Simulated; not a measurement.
# La4Co4Al2C2, PBE: a self-consistent calculation at fixed positions

Program: an electronic-structure code (development build), plane waves with its own PAW datasets. The cell is strained, with displaced atoms. It was generated, and needn't be a real material.

## Input

Lengths are in Å, energies in eV and positions fractional. Keys for the starting density, mixing and convergence are left out.

```yaml
crystal:
  lattice:
    - [2.125959, 3.140989, 4.562433]
    - [4.283257, -6.310078, 0.00448]
    - [2.16158, 3.172018, -4.599703]
  atoms:
    - { symbol: La, position: [0.421696, 0.244085, 0.062424] }
    - { symbol: La, position: [0.950644, 0.74909, 0.556397] }
    - { symbol: La, position: [0.045892, 0.23469, 0.422888] }
    - { symbol: La, position: [0.560257, 0.757503, 0.938994] }
    - { symbol: Co, position: [0.643975, 0.356306, 0.630395] }
    - { symbol: Co, position: [0.141088, 0.848613, 0.137482] }
    - { symbol: Co, position: [0.85203, 0.146021, 0.853705] }
    - { symbol: Co, position: [0.360736, 0.643107, 0.350487] }
    - { symbol: Al, position: [0.50571, 0.004108, 0.50678] }
    - { symbol: Al, position: [0.996623, 0.500108, 0.012351] }
    - { symbol: C, position: [0.999869, 0.010238, 0.991815] }
    - { symbol: C, position: [0.492304, 0.496324, 0.495008] }
kpoints:
  mp_grid: { grid: [3, 3, 3], shift: [0.0, 0.5, 0.0] }
magnetization:
  spin_polarized: false
scf:
  occupations: { method: fermi_dirac }
  lower_state_search: "off"
hamiltonian:
  pseudopotentials: { kind: paw }
  xc: pbe
basis:
  ecutwfc: 420
```

## Result

- Free energy: -47085.6117 eV per cell, -3923.8010 eV per atom (its zero depends on the PAW datasets)
- Energy extrapolated to zero smearing: -47085.4538 eV per cell
- Valence electrons: 126
- k-points at the start of the run: 14
- Spin: not polarised

Electrons near each atom are the smooth valence density's integral over a sphere (radii in Å: La 1.40, Co 1.39, Al 1.40, C 1.06). The spheres may overlap, only waves up to 11 Å⁻¹ are summed, and the values aren't ionic charges.

| Atom | Electrons |
|---|---|
| La 1 | 8.22 |
| La 2 | 8.19 |
| La 3 | 8.21 |
| La 4 | 8.19 |
| Co 5 | 16.98 |
| Co 6 | 16.83 |
| Co 7 | 17.10 |
| Co 8 | 17.01 |
| Al 9 | 2.18 |
| Al 10 | 2.17 |
| C 11 | 3.87 |
| C 12 | 3.89 |

Long-wave Fourier components of the smooth valence density, as its integral over the cell times exp(-iG·r), in electrons:

| h k l | d, Å | Re | Im |
|---|---|---|---|
| 0 1 0 | 7.088 | 0.71 | -0.06 |
| 0 0 1 | 5.636 | -0.04 | -1.69 |
| 1 0 0 | 5.581 | 0.36 | 0.01 |
| 0 1 -1 | 5.214 | 0.88 | -0.23 |
| 1 -1 0 | 5.181 | -0.90 | 0.50 |
| 1 0 -1 | 4.581 | 49.6 | -2.38 |
| 0 1 1 | 3.893 | 51.0 | 2.77 |
| 1 1 0 | 3.870 | 51.8 | 0.34 |
| 1 -1 -1 | 3.852 | -0.65 | 2.30 |
| 1 1 -1 | 3.843 | -2.12 | 0.40 |
| 1 -1 1 | 3.778 | 0.13 | 0.43 |
| 1 0 1 | 3.546 | -24.7 | -1.64 |
| 0 2 0 | 3.544 | -27.4 | -1.53 |
| 0 2 -1 | 3.494 | -0.41 | -1.63 |

This state isn't known to be the ground state.
